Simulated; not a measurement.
# AgSbLi2, PBEsol: a self-consistent calculation at fixed positions

Program: an electronic-structure code (development build), plane waves with its own PAW datasets. The cell is strained, with displaced atoms. It was generated, and needn't be a real material.

## Input

Lengths are in Å, energies in eV and positions fractional. Keys for the starting density, mixing and convergence are left out.

```yaml
crystal:
  lattice:
    - [0.05827, 3.258023, 3.258549]
    - [3.347006, 0.005922, 3.310897]
    - [3.301221, 3.264586, 0.051707]
  atoms:
    - { symbol: Ag, position: [0.785653, 0.74822, 0.745279] }
    - { symbol: Sb, position: [0.002036, 0.955015, 0.020755] }
    - { symbol: Li, position: [0.236993, 0.27646, 0.221937] }
    - { symbol: Li, position: [0.543038, 0.41575, 0.539862] }
kpoints:
  mp_grid: { grid: [5, 5, 5], shift: [0.5, 0.0, 0.5] }
magnetization:
  spin_polarized: false
scf:
  occupations: { method: fermi_dirac }
  lower_state_search: "off"
hamiltonian:
  pseudopotentials: { kind: paw }
  xc: pbesol
basis:
  ecutwfc: 420
```

## Result

- Free energy: -14337.9758 eV per cell, -3584.4939 eV per atom (its zero depends on the PAW datasets)
- Energy extrapolated to zero smearing: -14337.9739 eV per cell
- Valence electrons: 40
- k-points at the start of the run: 63
- Spin: not polarised

Electrons near each atom are the smooth valence density's integral over a sphere (radii in Å: Ag 1.40, Sb 1.40, Li 1.40). The spheres may overlap, only waves up to 11 Å⁻¹ are summed, and the values aren't ionic charges.

| Atom | Electrons |
|---|---|
| Ag 1 | 18.17 |
| Sb 2 | 13.25 |
| Li 3 | 2.77 |
| Li 4 | 2.68 |

Long-wave Fourier components of the smooth valence density, as the integral over the cell of the density times exp(-iG·r), in electrons:

| h k l | d, Å | Re | Im |
|---|---|---|---|
| 1 1 1 | 3.821 | 5.58 | -10.8 |
| 0 1 0 | 3.812 | 7.88 | 14.4 |
| 0 0 1 | 3.741 | 8.33 | 11.6 |
| 1 0 0 | 3.731 | 11.8 | 12.4 |
| 0 1 1 | 3.294 | -4.04 | 1.44 |
| 1 0 1 | 3.258 | -3.90 | -0.24 |
| 1 1 0 | 3.258 | -3.95 | 6.04 |
| 1 2 1 | 2.354 | 19.3 | 1.80 |
| 1 1 2 | 2.321 | 19.9 | -1.43 |
| 1 -1 0 | 2.312 | 18.8 | -5.05 |
| 0 1 -1 | 2.304 | 18.7 | 3.12 |
| 2 1 1 | 2.303 | 19.0 | -3.22 |
| 1 0 -1 | 2.280 | 19.3 | -1.87 |
| 1 2 2 | 2.002 | 5.48 | 8.01 |

This state isn't known to be the ground state.
